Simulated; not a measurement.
# Al, r2SCAN: a self-consistent calculation at fixed positions

Program: an electronic-structure code (development build), plane waves with its own PAW datasets. The cell is a known structure type with other elements put in, at an estimated volume. It was generated, and needn't be a real material.

## Input

Lengths are in Å, energies in eV and positions fractional. Keys for the starting density, mixing and convergence are left out.

```yaml
crystal:
  lattice:
    - [0.0, 1.931269, 1.931269]
    - [1.931269, 0.0, 1.931269]
    - [1.931269, 1.931269, 0.0]
  atoms:
    - { symbol: Al, position: [0.0, 0.0, 0.0] }
kpoints:
  mp_grid: { grid: [8, 8, 8], shift: [0.0, 0.0, 0.0] }
magnetization:
  spin_polarized: false
scf:
  occupations: { method: fermi_dirac }
  lower_state_search: "off"
hamiltonian:
  pseudopotentials: { kind: paw }
  xc: r2scan
basis:
  ecutwfc: 500
```

## Result

- Free energy: -540.3572 eV per cell, -540.3572 eV per atom (its zero depends on the PAW datasets)
- Energy extrapolated to zero smearing: -540.3503 eV per cell
- Valence electrons: 3
- k-points at the start of the run: 29
- Spin: not polarised

Electrons near each atom are the smooth valence density's integral over a sphere (radii in Å: Al 1.40). The spheres may overlap, only waves up to 11 Å⁻¹ are summed, and the values aren't ionic charges.

| Atom | Electrons |
|---|---|
| Al 1 | 2.39 |

Long-wave Fourier components of the smooth valence density, as its integral over the cell times exp(-iG·r), in electrons:

| h k l | d, Å | Re | Im |
|---|---|---|---|
| 0 0 1 | 2.230 | -0.06 | 0.00 |
| 0 1 0 | 2.230 | -0.06 | 0.00 |
| 1 0 0 | 2.230 | -0.06 | 0.00 |
| 1 1 1 | 2.230 | -0.06 | 0.00 |
| 0 1 1 | 1.931 | -0.19 | 0.00 |
| 1 0 1 | 1.931 | -0.19 | 0.00 |
| 1 1 0 | 1.931 | -0.19 | 0.00 |
| 0 1 -1 | 1.366 | -0.07 | 0.00 |
| 1 0 -1 | 1.366 | -0.07 | 0.00 |
| 1 1 2 | 1.366 | -0.07 | 0.00 |
| 1 2 1 | 1.366 | -0.07 | 0.00 |
| 1 -1 0 | 1.366 | -0.07 | 0.00 |
| 2 1 1 | 1.366 | -0.07 | 0.00 |
| 0 1 2 | 1.165 | -0.03 | 0.00 |

This state isn't known to be the ground state.
